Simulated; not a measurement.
# La4Ge4In2, r2SCAN: a self-consistent calculation at fixed positions

Program: an electronic-structure code (development build), plane waves with its own PAW datasets. The cell is a known structure type with other elements put in, then strained and with its atoms displaced. It was generated, and needn't be a real material.

## Input

Lengths are in Å, energies in eV and positions fractional. Keys for the starting density, mixing and convergence are left out.

```yaml
crystal:
  lattice:
    - [7.403153, -0.028664, -0.007279]
    - [-0.028664, 7.317159, -0.039032]
    - [-0.00445, -0.023862, 4.471106]
  atoms:
    - { symbol: La, position: [0.175379, 0.682906, 0.503437] }
    - { symbol: La, position: [0.314159, 0.186921, 0.498357] }
    - { symbol: La, position: [0.822807, 0.326819, 0.489655] }
    - { symbol: La, position: [0.675631, 0.805078, 0.5191] }
    - { symbol: Ge, position: [0.632584, 0.118516, 0.001416] }
    - { symbol: Ge, position: [0.872127, 0.627569, 0.997488] }
    - { symbol: Ge, position: [0.371297, 0.86658, 0.028074] }
    - { symbol: Ge, position: [0.117209, 0.369387, 0.018111] }
    - { symbol: In, position: [0.991829, 0.999157, 0.009002] }
    - { symbol: In, position: [0.477952, 0.476139, 0.035639] }
kpoints:
  mp_grid: { grid: [3, 3, 4], shift: [0.0, 0.5, 0.0] }
magnetization:
  spin_polarized: false
scf:
  occupations: { method: fermi_dirac }
  lower_state_search: "off"
hamiltonian:
  pseudopotentials: { kind: paw }
  xc: r2scan
basis:
  ecutwfc: 500
```

## Result

- Free energy: -53501.7684 eV per cell, -5350.1768 eV per atom (its zero depends on the PAW datasets)
- Energy extrapolated to zero smearing: -53501.6917 eV per cell
- Valence electrons: 126
- k-points at the start of the run: 19
- Spin: not polarised

Electrons near each atom are the smooth valence density's integral over a sphere (radii in Å: La 1.40, Ge 1.40, In 1.40). The spheres may overlap, only waves up to 11 Å⁻¹ are summed, and the values aren't ionic charges.

| Atom | Electrons |
|---|---|
| La 1 | 8.29 |
| La 2 | 8.27 |
| La 3 | 8.29 |
| La 4 | 8.27 |
| Ge 5 | 13.06 |
| Ge 6 | 13.11 |
| Ge 7 | 13.06 |
| Ge 8 | 13.15 |
| In 9 | 11.52 |
| In 10 | 11.54 |

Long-wave Fourier components of the smooth valence density, as its integral over the cell times exp(-iG·r), in electrons:

| h k l | d, Å | Re | Im |
|---|---|---|---|
| 1 0 0 | 7.403 | 1.50 | -0.37 |
| 0 1 0 | 7.317 | -0.87 | -0.58 |
| 1 -1 0 | 5.224 | -7.55 | 1.33 |
| 1 1 0 | 5.184 | -8.42 | 1.51 |
| 0 0 1 | 4.471 | 39.2 | -5.63 |
| 0 1 -1 | 3.833 | 2.50 | -2.18 |
| 1 0 -1 | 3.831 | 3.61 | -1.39 |
| 1 0 1 | 3.824 | -1.94 | 2.00 |
| 0 1 1 | 3.797 | 0.25 | 0.21 |
| 2 0 0 | 3.701 | 3.07 | 2.93 |
| 0 2 0 | 3.658 | 1.45 | 2.69 |
| 1 -1 1 | 3.407 | 0.14 | 1.94 |
| 1 1 -1 | 3.401 | 1.62 | 4.81 |
| 1 -1 -1 | 3.386 | -1.81 | 1.58 |

This state isn't known to be the ground state.
